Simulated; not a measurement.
# I2As2Se4, PBE: a self-consistent calculation at fixed positions

Program: an electronic-structure code (development build), plane waves with its own PAW datasets. The cell is a known structure type with other elements put in, then strained and with its atoms displaced. It was generated, and needn't be a real material.

## Input

Lengths are in Å, energies in eV and positions fractional. Keys for the starting density, mixing and convergence are left out.

```yaml
crystal:
  lattice:
    - [6.257512, -0.014908, 0.062348]
    - [-0.18141, 6.231944, -0.041848]
    - [-0.028032, -0.338065, 6.272909]
  atoms:
    - { symbol: I, position: [0.279993, 0.726016, 0.063697], spin: 0.125 }
    - { symbol: I, position: [0.715011, 0.265509, 0.937926], spin: 0.125 }
    - { symbol: As, position: [0.187765, 0.251608, 0.448922], spin: 0.125 }
    - { symbol: As, position: [0.809448, 0.750812, 0.537751], spin: 0.125 }
    - { symbol: Se, position: [0.232261, 0.736049, 0.495894], spin: 0.125 }
    - { symbol: Se, position: [0.754675, 0.277108, 0.492955], spin: 0.125 }
    - { symbol: Se, position: [0.26243, 0.281291, 0.041044], spin: 0.125 }
    - { symbol: Se, position: [0.744568, 0.729873, 0.970909], spin: 0.125 }
kpoints:
  mp_grid: { grid: [3, 3, 3], shift: [0.5, 0.0, 0.0] }
magnetization:
  spin_polarized: true
scf:
  occupations: { method: fermi_dirac, width: 0.0214 }
hamiltonian:
  pseudopotentials: { kind: paw }
  xc: pbe
basis:
  ecutwfc: 420
total_charge: -1.0
```

## Result

- Free energy: -46603.6835 eV per cell, -5825.4604 eV per atom (its zero depends on the PAW datasets)
- Energy extrapolated to zero smearing: -46603.6789 eV per cell
- Valence electrons: 129
- k-points at the start of the run: 14
- Spin: collinear, with every site's spin moment under 0.01 μB

Electrons near each atom are the smooth valence density's integral over a sphere (radii in Å: I 1.40, As 1.40, Se 1.40). The spheres may overlap, only waves up to 11 Å⁻¹ are summed, and the values aren't ionic charges.

| Atom | Electrons |
|---|---|
| I 1 | 15.04 |
| I 2 | 15.02 |
| As 3 | 13.66 |
| As 4 | 13.62 |
| Se 5 | 14.81 |
| Se 6 | 14.78 |
| Se 7 | 14.85 |
| Se 8 | 14.78 |

Long-wave Fourier components of the smooth valence density, as its integral over the cell times exp(-iG·r), in electrons:

| h k l | d, Å | Re | Im |
|---|---|---|---|
| 0 0 1 | 6.271 | 0.86 | -3.28 |
| 1 0 0 | 6.255 | 4.44 | 0.15 |
| 0 1 0 | 6.220 | -12.1 | 0.19 |
| 0 1 -1 | 4.555 | -0.93 | -1.00 |
| 1 -1 0 | 4.481 | -2.29 | -1.19 |
| 1 0 1 | 4.437 | -38.2 | -0.56 |
| 1 0 -1 | 4.420 | 4.68 | 0.29 |
| 1 1 0 | 4.343 | 3.53 | 2.50 |
| 0 1 1 | 4.289 | -6.29 | 0.62 |
| 1 -1 1 | 3.728 | 13.0 | 1.50 |
| 1 1 -1 | 3.638 | -3.62 | 1.43 |
| 1 -1 -1 | 3.569 | 1.73 | 2.99 |
| 1 1 1 | 3.506 | -7.25 | 2.70 |
| 0 0 2 | 3.135 | 74.3 | 1.36 |

This state isn't known to be the ground state.
